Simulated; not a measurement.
# CeSr11S12, PBE +U: a self-consistent calculation at fixed positions

Program: an electronic-structure code (development build), plane waves with its own PAW datasets. The cell is a crystal's, with a point defect. It was generated, and needn't be a real material.

## Input

Lengths are in Å, energies in eV and positions fractional. Keys for the starting density, mixing and convergence are left out.

```yaml
crystal:
  lattice:
    - [0.0, 6.10410127, 6.10410127]
    - [6.10410127, 0.0, 6.10410127]
    - [9.15615191, 9.15615191, 0.0]
  atoms:
    - { symbol: Ce, position: [0.0, 0.0, 0.0], spin: 1.0 }
    - { symbol: Sr, position: [0.0, 0.0, 0.333333333] }
    - { symbol: Sr, position: [0.0, 0.0, 0.666666667] }
    - { symbol: Sr, position: [0.0, 0.5, 0.0] }
    - { symbol: Sr, position: [0.0, 0.5, 0.333333333] }
    - { symbol: Sr, position: [0.0, 0.5, 0.666666667] }
    - { symbol: Sr, position: [0.5, 0.0, 0.0] }
    - { symbol: Sr, position: [0.5, 0.0, 0.333333333] }
    - { symbol: Sr, position: [0.5, 0.0, 0.666666667] }
    - { symbol: Sr, position: [0.5, 0.5, 0.0] }
    - { symbol: Sr, position: [0.5, 0.5, 0.333333333] }
    - { symbol: Sr, position: [0.5, 0.5, 0.666666667] }
    - { symbol: S, position: [0.25, 0.25, 0.166666667] }
    - { symbol: S, position: [0.25, 0.25, 0.5] }
    - { symbol: S, position: [0.25, 0.25, 0.833333333] }
    - { symbol: S, position: [0.25, 0.75, 0.166666667] }
    - { symbol: S, position: [0.25, 0.75, 0.5] }
    - { symbol: S, position: [0.25, 0.75, 0.833333333] }
    - { symbol: S, position: [0.75, 0.25, 0.166666667] }
    - { symbol: S, position: [0.75, 0.25, 0.5] }
    - { symbol: S, position: [0.75, 0.25, 0.833333333] }
    - { symbol: S, position: [0.75, 0.75, 0.166666667] }
    - { symbol: S, position: [0.75, 0.75, 0.5] }
    - { symbol: S, position: [0.75, 0.75, 0.833333333] }
kpoints:
  mp_grid: { grid: [3, 3, 2], shift: [0.0, 0.0, 0.5] }
magnetization:
  spin_polarized: true
scf:
  occupations: { method: gaussian, width: 0.0135 }
hamiltonian:
  pseudopotentials: { kind: paw }
  xc: pbe
  hubbard:
    projectors: all-electron-ortho-atomic
    sites: [{ species: Ce, l: f, u_eff: 2.52 }]
basis:
  ecutwfc: 420
total_charge: 1
```

## Result

- Free energy: -56445.4254 eV per cell, -2351.8927 eV per atom (its zero depends on the PAW datasets)
- Energy extrapolated to zero smearing: -56445.4254 eV per cell
- Valence electrons: 193
- k-points at the start of the run: 6
- Spin: collinear
- Total spin moment of the cell: about 1.0 μB

Electrons near each atom are the smooth valence density's integral over a sphere (radii in Å: Ce 1.40, Sr 1.40, S 1.32). The spheres may overlap, only waves up to 11 Å⁻¹ are summed, and the values aren't ionic charges. The spin moments are the program's own, from other spheres that don't overlap.

| Atom | Electrons | Spin moment, μB |
|---|---|---|
| Ce 1 | 9.13 | 1.00 |
| Sr 2 | 8.01 | 0.00 |
| Sr 3 | 8.01 | 0.00 |
| Sr 4 | 8.01 | 0.00 |
| Sr 5 | 8.01 | 0.00 |
| Sr 6 | 8.01 | 0.00 |
| Sr 7 | 8.01 | 0.00 |
| Sr 8 | 8.01 | 0.00 |
| Sr 9 | 8.01 | 0.00 |
| Sr 10 | 8.01 | 0.00 |
| Sr 11 | 8.00 | 0.00 |
| Sr 12 | 8.00 | 0.00 |
| S 13 | 5.33 | 0.00 |
| S 14 | 5.33 | 0.00 |
| S 15 | 5.33 | -0.01 |
| S 16 | 5.33 | -0.01 |
| S 17 | 5.33 | 0.00 |
| S 18 | 5.33 | -0.01 |
| S 19 | 5.33 | -0.01 |
| S 20 | 5.33 | 0.00 |
| S 21 | 5.33 | -0.01 |
| S 22 | 5.33 | -0.01 |
| S 23 | 5.33 | 0.00 |
| S 24 | 5.33 | 0.00 |

Eigenvalues of the Hubbard occupation matrices (spin up; spin down):

- Ce 1 4f: 0.01 0.01 0.01 0.02 0.02 0.02 1.00; 0.00 0.01 0.01 0.01 0.02 0.02 0.02

Long-wave Fourier components of the smooth valence density, as its integral over the cell times exp(-iG·r), in electrons:

| h k l | d, Å | Re | Im |
|---|---|---|---|
| 0 0 1 | 10.573 | 1.58 | 0.00 |
| 1 1 1 | 7.476 | 1.39 | 0.00 |
| 0 1 1 | 7.048 | 1.27 | 0.00 |
| 1 0 1 | 7.048 | 1.27 | 0.00 |
| 1 0 0 | 7.048 | 1.38 | 0.00 |
| 0 1 0 | 7.048 | 1.38 | 0.00 |
| 1 1 2 | 6.104 | 1.25 | 0.00 |
| 1 1 0 | 6.104 | 1.05 | 0.00 |
| 0 0 2 | 5.286 | 1.18 | 0.00 |
| 0 1 2 | 5.128 | 0.81 | 0.00 |
| 1 0 2 | 5.128 | 0.81 | 0.00 |
| 1 0 -1 | 5.128 | 1.01 | 0.00 |
| 0 1 -1 | 5.128 | 1.01 | 0.00 |
| 1 1 3 | 4.316 | 0.68 | 0.00 |

This state isn't known to be the ground state. An open f shell has many self-consistent states, and a run often ends in a higher one.
